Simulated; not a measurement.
# KS4Ag2P, a composed functional: a self-consistent calculation at fixed positions

Program: an electronic-structure code (development build), plane waves with its own PAW datasets. The cell is a crystal's, with a point defect. It was generated, and needn't be a real material. It carries a charge of -2 e.

## Input

Lengths are in Å, energies in eV and positions fractional. Keys for the starting density, mixing and convergence are left out.

```yaml
crystal:
  lattice:
    - [-3.295075, 3.221831, 4.142688]
    - [3.27636, -3.258741, 4.157494]
    - [3.390033, 3.3537, -4.172721]
  atoms:
    - { symbol: K, position: [0.502369, 0.494773, 0.997613] }
    - { symbol: S, position: [0.746111, 0.251256, 0.505505] }
    - { symbol: Ag, position: [0.244853, 0.756287, 0.501166] }
    - { symbol: P, position: [0.002871, 0.004848, 0.001007] }
    - { symbol: S, position: [0.319602, 0.317062, 0.362153] }
    - { symbol: S, position: [0.67516, 0.043365, 0.996135] }
    - { symbol: S, position: [0.956572, 0.961474, 0.636998] }
    - { symbol: Ag, position: [0.035839, 0.681512, 0.996547] }
kpoints:
  mp_grid: { grid: [4, 4, 4], shift: [0.0, 0.0, 0.5] }
magnetization:
  spin_polarized: false
scf:
  occupations: { method: fermi_dirac }
  lower_state_search: "off"
hamiltonian:
  pseudopotentials: { kind: paw }
  xc: { exchange: { slater: 0.51, rpbe: 0.49 }, correlation: lyp }
total_charge: -2
basis:
  ecutwfc: 420
```

## Result

- Free energy: -20740.1282 eV per cell, -2592.5160 eV per atom (its zero depends on the PAW datasets)
- Energy extrapolated to zero smearing: -20740.0836 eV per cell
- Valence electrons: 78
- k-points at the start of the run: 32
- Spin: not polarised

Electrons near each atom are the smooth valence density's integral over a sphere (radii in Å: K 1.40, S 1.32, Ag 1.40, P 1.39). The spheres may overlap, only waves up to 11 Å⁻¹ are summed, and the values aren't ionic charges.

| Atom | Electrons |
|---|---|
| K 1 | 7.89 |
| S 2 | 5.29 |
| Ag 3 | 18.17 |
| P 4 | 6.00 |
| S 5 | 5.56 |
| S 6 | 5.55 |
| S 7 | 5.52 |
| Ag 8 | 18.55 |

Long-wave Fourier components of the smooth valence density, as the integral over the cell of the density times exp(-iG·r), in electrons:

| h k l | d, Å | Re | Im |
|---|---|---|---|
| 1 0 -1 | 5.207 | 12.5 | 9.18 |
| 0 1 0 | 5.186 | -2.75 | 22.0 |
| 0 1 -1 | 5.176 | -4.04 | -1.11 |
| 1 0 0 | 5.131 | 13.2 | -14.1 |
| 0 0 1 | 4.748 | 4.23 | 0.72 |
| 1 -1 0 | 4.614 | -14.3 | -10.9 |
| 1 1 -1 | 4.150 | -14.7 | 10.8 |
| 1 -1 -1 | 3.332 | 9.82 | -7.31 |
| 1 -1 1 | 3.287 | 9.90 | -7.96 |
| 1 1 -2 | 3.140 | 20.9 | 19.5 |
| 1 1 0 | 3.110 | 20.1 | 18.9 |
| 0 2 -1 | 3.091 | 15.3 | -17.0 |
| 2 0 -1 | 3.081 | 31.3 | -12.6 |
| 1 0 -2 | 2.834 | 4.82 | -6.92 |

This state isn't known to be the ground state.
